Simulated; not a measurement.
# RuO2, LDA with spin-orbit coupling: a self-consistent calculation at fixed positions

Program: an electronic-structure code (development build), plane waves with its own PAW datasets. The cell is a crystal's, with a point defect. It was generated, and needn't be a real material.

## Input

Lengths are in Å, energies in eV and positions fractional. Keys for the starting density, mixing and convergence are left out.

```yaml
crystal:
  lattice:
    - [3.330144, -0.009649, 0.01282]
    - [-1.673429, 2.956246, 0.008343]
    - [0.029425, -1.935912, 6.155851]
  atoms:
    - { symbol: Ru, position: [0.532559, 0.979438, 0.461919], spin: 2, spin_axis: [0.00456, -0.29999, 0.95393] }
    - { symbol: O, position: [0.11663, 0.223902, 0.322802] }
    - { symbol: O, position: [0.850984, 0.65752, 0.659095] }
kpoints:
  mp_grid: { grid: [6, 6, 3], shift: [0.5, 0.5, 0.5] }
magnetization:
  noncollinear: true
  spin_orbit: true
scf:
  occupations: { method: cold, width: 0.0493 }
hamiltonian:
  pseudopotentials: { kind: paw_fr }
  xc: lda
basis:
  ecutwfc: 420
```

## Result

- Free energy: -6865.2055 eV per cell, -2288.4018 eV per atom (its zero depends on the PAW datasets)
- Energy extrapolated to zero smearing: -6865.2059 eV per cell
- Valence electrons: 28
- k-points at the start of the run: 108
- Spin: spinor wavefunctions
- Total spin moment of the cell: about (0.1, -0.3, 0.6) μB

Electrons near each atom are the smooth valence density's integral over a sphere (radii in Å: Ru 1.40, O 0.95). The spheres may overlap, only waves up to 11 Å⁻¹ are summed, and the values aren't ionic charges. The spin moments are the program's own, under a smooth weight round each atom that overlaps its neighbours', so an atom can show some of a neighbour's spin and they needn't add up to the total.

| Atom | Electrons | Spin moment (x, y, z), μB |
|---|---|---|
| Ru 1 | 14.84 | 0.04, -0.17, 0.39 |
| O 2 | 5.49 | 0.02, -0.04, 0.09 |
| O 3 | 5.39 | 0.00, -0.04, 0.11 |

Long-wave Fourier components of the smooth valence density, as its integral over the cell times exp(-iG·r), in electrons:

| h k l | d, Å | Re | Im |
|---|---|---|---|
| 0 0 1 | 6.165 | -18.8 | -3.52 |
| 0 0 2 | 3.083 | 4.08 | 3.96 |
| 0 1 -1 | 2.910 | -1.37 | 3.59 |
| 1 -1 0 | 2.872 | -3.81 | 1.68 |
| 1 0 0 | 2.864 | -3.23 | 2.42 |
| 0 1 0 | 2.820 | 7.25 | 0.49 |
| 1 -1 1 | 2.775 | 12.1 | -1.57 |
| 1 0 -1 | 2.752 | 10.5 | -3.62 |
| 0 1 -2 | 2.476 | 2.02 | -4.10 |
| 1 0 1 | 2.466 | 0.60 | -0.92 |
| 1 -1 -1 | 2.459 | -0.45 | -1.85 |
| 0 1 1 | 2.318 | -11.5 | -4.77 |
| 1 -1 2 | 2.288 | -13.7 | 0.05 |
| 1 0 -2 | 2.266 | -12.1 | 4.50 |

This state isn't known to be the ground state.
